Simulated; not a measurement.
# Ru4S8, PBE: a self-consistent calculation at fixed positions

Program: an electronic-structure code (development build), plane waves with its own PAW datasets. The cell is disordered. It was generated, and needn't be a real material.

## Input

Lengths are in Å, energies in eV and positions fractional. Keys for the starting density, mixing and convergence are left out.

```yaml
crystal:
  lattice:
    - [4.135108, 0.542119, 0.538808]
    - [-0.330503, 5.873791, 0.523207]
    - [-0.289964, -0.818806, 7.900229]
  atoms:
    - { symbol: Ru, position: [0.651555, 0.155248, 0.610094] }
    - { symbol: Ru, position: [0.093137, 0.705378, 0.938161] }
    - { symbol: Ru, position: [0.537245, 0.973596, 0.085364] }
    - { symbol: Ru, position: [0.669295, 0.633257, 0.681068] }
    - { symbol: S, position: [0.485306, 0.608113, 0.259897] }
    - { symbol: S, position: [0.239093, 0.078043, 0.384922] }
    - { symbol: S, position: [0.166333, 0.261296, 0.825819] }
    - { symbol: S, position: [0.09084, 0.46669, 0.444334] }
    - { symbol: S, position: [0.642953, 0.357985, 0.938016] }
    - { symbol: S, position: [0.18026, 0.353803, 0.122952] }
    - { symbol: S, position: [0.751473, 0.250375, 0.296066] }
    - { symbol: S, position: [0.167935, 0.905818, 0.649654] }
kpoints:
  mp_grid: { grid: [4, 3, 3], shift: [0.5, 0.0, 0.0] }
magnetization:
  spin_polarized: false
scf:
  occupations: { method: fermi_dirac }
  lower_state_search: "off"
hamiltonian:
  pseudopotentials: { kind: paw }
  xc: pbe
basis:
  ecutwfc: 420
```

## Result

- Free energy: -30718.4455 eV per cell, -2559.8705 eV per atom (its zero depends on the PAW datasets)
- Energy extrapolated to zero smearing: -30718.2289 eV per cell
- Valence electrons: 112
- k-points at the start of the run: 18
- Spin: not polarised

Electrons near each atom are the smooth valence density's integral over a sphere (radii in Å: Ru 1.40, S 1.32). The spheres may overlap, only waves up to 11 Å⁻¹ are summed, and the values aren't ionic charges.

| Atom | Electrons |
|---|---|
| Ru 1 | 14.94 |
| Ru 2 | 14.81 |
| Ru 3 | 14.87 |
| Ru 4 | 14.80 |
| S 5 | 5.30 |
| S 6 | 5.41 |
| S 7 | 5.37 |
| S 8 | 5.34 |
| S 9 | 5.45 |
| S 10 | 5.55 |
| S 11 | 5.55 |
| S 12 | 5.37 |

Long-wave Fourier components of the smooth valence density, as its integral over the cell times exp(-iG·r), in electrons:

| h k l | d, Å | Re | Im |
|---|---|---|---|
| 0 0 1 | 7.922 | 6.01 | 12.5 |
| 0 1 0 | 5.884 | 1.89 | -0.07 |
| 0 1 -1 | 4.767 | 8.25 | 17.6 |
| 0 1 1 | 4.681 | -7.10 | 6.52 |
| 1 0 0 | 4.177 | -11.8 | 7.12 |
| 0 0 2 | 3.961 | 4.64 | -15.8 |
| 1 0 1 | 3.822 | -6.47 | -7.56 |
| 1 0 -1 | 3.579 | 11.9 | -13.8 |
| 1 1 0 | 3.553 | -5.77 | 5.34 |
| 0 1 -2 | 3.315 | 8.65 | 13.9 |
| 1 1 1 | 3.312 | -8.15 | 13.3 |
| 1 -1 0 | 3.276 | -16.1 | -5.20 |
| 0 1 2 | 3.257 | 4.97 | -12.1 |
| 1 1 -1 | 3.176 | -5.70 | 2.83 |

This state isn't known to be the ground state.
